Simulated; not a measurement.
# F12Tl2Cs6, a composed functional: a self-consistent calculation at fixed positions

Program: an electronic-structure code (development build), plane waves with its own PAW datasets. The cell is a slab in vacuum. It was generated, and needn't be a real material.

## Input

Lengths are in Å, energies in eV and positions fractional. Keys for the starting density, mixing and convergence are left out.

```yaml
crystal:
  lattice:
    - [6.629443, 0.0, 0.0]
    - [3.305609, 5.758788, 0.0]
    - [0.0, 0.0, 20.207372]
  atoms:
    - { symbol: F, position: [0.219977, 0.950188, 0.042243] }
    - { symbol: F, position: [0.891932, 0.601862, 0.311729] }
    - { symbol: F, position: [0.669136, 0.996453, 0.241761] }
    - { symbol: F, position: [0.345521, 0.666775, 0.504516] }
    - { symbol: F, position: [0.505705, 0.797523, 0.165123] }
    - { symbol: F, position: [0.145143, 0.467119, 0.422116] }
    - { symbol: F, position: [0.691646, 0.407885, 0.239828] }
    - { symbol: F, position: [0.373378, 0.056892, 0.506814] }
    - { symbol: Tl, position: [0.68565, 0.698193, 0.238068] }
    - { symbol: Tl, position: [0.341412, 0.363782, 0.506508] }
    - { symbol: F, position: [0.77596, 0.168568, 0.029057] }
    - { symbol: F, position: [0.403576, 0.849371, 0.295266] }
    - { symbol: F, position: [0.959814, 0.573533, 0.181829] }
    - { symbol: F, position: [0.625971, 0.220443, 0.450201] }
    - { symbol: Cs, position: [0.372316, 0.371506, 0.105566] }
    - { symbol: Cs, position: [0.015829, 0.029505, 0.373799] }
    - { symbol: Cs, position: [0.712826, 0.707627, 0.03894] }
    - { symbol: Cs, position: [0.353667, 0.364206, 0.306336] }
    - { symbol: Cs, position: [0.039554, 0.019158, 0.171104] }
    - { symbol: Cs, position: [0.663583, 0.707254, 0.435238] }
kpoints:
  mp_grid: { grid: [3, 3, 1], shift: [0.5, 0.5, 0.0] }
magnetization:
  spin_polarized: false
scf:
  occupations: { method: fermi_dirac }
  lower_state_search: "off"
hamiltonian:
  pseudopotentials: { kind: paw }
  xc: { exchange: rpw86, correlation: vwn5 }
basis:
  ecutwfc: 420
```

## Result

- Free energy: -67884.4896 eV per cell, -3394.2245 eV per atom (its zero depends on the PAW datasets)
- Energy extrapolated to zero smearing: -67884.3865 eV per cell
- Valence electrons: 164
- k-points at the start of the run: 5
- Spin: not polarised

Electrons near each atom are the smooth valence density's integral over a sphere (radii in Å: F 0.96, Tl 1.40, Cs 1.40). The spheres may overlap, only waves up to 11 Å⁻¹ are summed, and the values aren't ionic charges.

| Atom | Electrons |
|---|---|
| F 1 | 6.61 |
| F 2 | 6.82 |
| F 3 | 6.82 |
| F 4 | 6.69 |
| F 5 | 6.89 |
| F 6 | 6.76 |
| F 7 | 6.82 |
| F 8 | 6.73 |
| Tl 9 | 12.78 |
| Tl 10 | 11.67 |
| F 11 | 6.60 |
| F 12 | 6.78 |
| F 13 | 6.80 |
| F 14 | 6.76 |
| Cs 15 | 6.68 |
| Cs 16 | 6.69 |
| Cs 17 | 6.67 |
| Cs 18 | 6.75 |
| Cs 19 | 6.72 |
| Cs 20 | 6.73 |

Long-wave Fourier components of the smooth valence density, as its integral over the cell times exp(-iG·r), in electrons:

| h k l | d, Å | Re | Im |
|---|---|---|---|
| 0 0 1 | 20.207 | -19.8 | -92.7 |
| 0 0 2 | 10.104 | 7.36 | -3.46 |
| 0 0 3 | 6.736 | -21.0 | -3.14 |
| 0 1 0 | 5.759 | -6.34 | 9.91 |
| 1 0 0 | 5.750 | -23.0 | 4.24 |
| 1 1 0 | 5.742 | -14.4 | -3.34 |
| 0 1 1 | 5.538 | 29.3 | 13.8 |
| 0 1 -1 | 5.538 | -1.72 | 3.40 |
| 1 0 1 | 5.530 | 30.5 | 26.2 |
| 1 0 -1 | 5.530 | -3.53 | 13.2 |
| 1 1 1 | 5.523 | -1.17 | -2.18 |
| 1 1 -1 | 5.523 | 18.0 | -29.7 |
| 0 0 4 | 5.052 | 41.8 | 1.70 |
| 0 1 2 | 5.003 | 8.51 | -25.5 |

This state isn't known to be the ground state.
